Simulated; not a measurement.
# PbGeS4Li2, BLYP with spin-orbit coupling: a self-consistent calculation at fixed positions

Program: an electronic-structure code (development build), plane waves with its own PAW datasets. The cell matches entry 4002652 of the Crystallography Open Database, at 1.016 times its volume per atom.

## Input

Lengths are in Å, energies in eV and positions fractional. Keys for the starting density, mixing and convergence are left out.

```yaml
crystal:
  lattice:
    - [-3.277967, 3.277967, 3.900099]
    - [3.277967, -3.277967, 3.900099]
    - [3.277967, 3.277967, -3.900099]
  atoms:
    - { symbol: Pb, position: [0.0, 0.0, 0.0] }
    - { symbol: Ge, position: [0.5, 0.5, 0.0] }
    - { symbol: S, position: [0.4654, 0.4654, 0.606] }
    - { symbol: S, position: [0.5346, 0.1406, 0.0] }
    - { symbol: S, position: [0.8594, 0.8594, 0.394] }
    - { symbol: S, position: [0.1406, 0.5346, 0.0] }
    - { symbol: Li, position: [0.75, 0.25, 0.5] }
    - { symbol: Li, position: [0.25, 0.75, 0.5] }
kpoints:
  mp_grid: { grid: [4, 4, 4], shift: [0.5, 0.5, 0.5] }
magnetization:
  noncollinear: true
  spin_orbit: true
scf:
  occupations: { method: fermi_dirac }
hamiltonian:
  pseudopotentials: { kind: paw_fr }
  xc: blyp
basis:
  ecutwfc: 420
```

## Result

- Free energy: -20322.3025 eV per cell, -2540.2878 eV per atom (its zero depends on the PAW datasets)
- Energy extrapolated to zero smearing: -20322.3024 eV per cell
- Valence electrons: 58
- k-points at the start of the run: 11
- Spin: spinor wavefunctions, with every site's spin moment under 0.01 μB

Electrons near each atom are the smooth valence density's integral over a sphere (radii in Å: Pb 1.40, Ge 1.40, S 1.32, Li 1.40). The spheres may overlap, only waves up to 11 Å⁻¹ are summed, and the values aren't ionic charges.

| Atom | Electrons |
|---|---|
| Pb 1 | 11.80 |
| Ge 2 | 13.41 |
| S 3 | 5.38 |
| S 4 | 5.38 |
| S 5 | 5.38 |
| S 6 | 5.38 |
| Li 7 | 2.81 |
| Li 8 | 2.81 |

Long-wave Fourier components of the smooth valence density, as its integral over the cell times exp(-iG·r), in electrons:

| h k l | d, Å | Re | Im |
|---|---|---|---|
| 0 1 0 | 5.019 | -4.22 | 0.00 |
| 0 1 -1 | 5.019 | -4.22 | 0.00 |
| 1 0 0 | 5.019 | -4.22 | 0.00 |
| 1 0 -1 | 5.019 | -4.22 | 0.00 |
| 1 -1 0 | 4.636 | 19.1 | 0.00 |
| 0 0 1 | 4.636 | 19.1 | 0.00 |
| 1 1 -1 | 3.900 | 9.02 | 0.00 |
| 1 -1 -1 | 3.278 | 12.3 | 0.00 |
| 1 -1 1 | 3.278 | 12.3 | 0.00 |
| 0 2 -1 | 2.984 | 20.2 | -8.51 |
| 1 1 -2 | 2.984 | 20.2 | 8.51 |
| 2 0 -1 | 2.984 | 20.2 | -8.51 |
| 1 1 0 | 2.984 | 20.2 | 8.51 |
| 0 1 1 | 2.744 | -1.10 | -4.63 |

This state isn't known to be the ground state.
